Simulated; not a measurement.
# N2Ti2I2, HSE06: a self-consistent calculation at fixed positions

Program: an electronic-structure code (development build), plane waves with its own PAW datasets. The cell is strained, with displaced atoms. It was generated, and needn't be a real material.

## Input

Lengths are in Å, energies in eV and positions fractional. Keys for the starting density, mixing and convergence are left out.

```yaml
crystal:
  lattice:
    - [3.925606, -0.004525, -0.007418]
    - [-0.004036, 3.519042, -0.011407]
    - [-0.016855, -0.02906, 8.862286]
  atoms:
    - { symbol: "N", position: [0.999523, 0.999974, 0.97206], spin: 0.0 }
    - { symbol: "N", position: [0.496662, 0.505236, 0.02485], spin: 0.0 }
    - { symbol: Ti, position: [0.012706, 0.497747, 0.07989], spin: 1.0 }
    - { symbol: Ti, position: [0.509521, 0.985976, 0.924327], spin: 1.0 }
    - { symbol: I, position: [0.977991, 0.985035, 0.315536], spin: 0.0 }
    - { symbol: I, position: [0.499336, 0.511137, 0.682782], spin: 0.0 }
kpoints:
  mp_grid: { grid: [3, 3, 1], shift: [0, 0, 0] }
magnetization:
  spin_polarized: true
scf:
  occupations: { method: fermi_dirac }
hamiltonian:
  pseudopotentials: { kind: paw }
  xc: hse06
basis:
  ecutwfc: 420
```

## Result

The hybrid ran on the mesh above. Its free energy and density were then corrected to a 5×5×2 mesh, by adding the change that a PBE run showed between the two meshes.

- Free energy: -20808.3022 eV per cell, -3468.0504 eV per atom (its zero depends on the PAW datasets)
- Valence electrons: 68
- k-points at the start of the run: 5
- Spin: collinear, with every site's spin moment under 0.01 μB

Electrons near each atom are the smooth valence density's integral over a sphere (radii in Å: N 1.02, Ti 1.40, I 1.40). The spheres may overlap, only waves up to 11 Å⁻¹ are summed, and the values aren't ionic charges.

| Atom | Electrons |
|---|---|
| N 1 | 5.06 |
| N 2 | 5.09 |
| Ti 3 | 11.52 |
| Ti 4 | 11.61 |
| I 5 | 15.19 |
| I 6 | 15.18 |

Long-wave Fourier components of the smooth valence density, as its integral over the cell times exp(-iG·r), in electrons:

| h k l | d, Å | Re | Im |
|---|---|---|---|
| 0 0 1 | 8.862 | 16.2 | -0.21 |
| 0 0 2 | 4.431 | 0.58 | -0.31 |
| 1 0 0 | 3.926 | -0.13 | 1.39 |
| 1 0 -1 | 3.594 | -0.93 | 26.6 |
| 1 0 1 | 3.584 | 1.00 | -28.2 |
| 0 1 0 | 3.519 | -0.05 | 2.63 |
| 0 1 -1 | 3.278 | 0.27 | 11.4 |
| 0 1 1 | 3.263 | 0.08 | -11.6 |
| 0 0 3 | 2.954 | 26.6 | 0.42 |
| 1 0 -2 | 2.944 | 1.41 | -6.17 |
| 1 0 2 | 2.933 | -2.32 | 4.08 |
| 0 1 -2 | 2.764 | 0.78 | -27.7 |
| 0 1 2 | 2.747 | -0.57 | 26.2 |
| 1 -1 0 | 2.623 | 11.4 | 2.80 |

This state isn't known to be the ground state. A hybrid can settle in a wrong state on a partly filled d or f shell, so these values are doubtful.
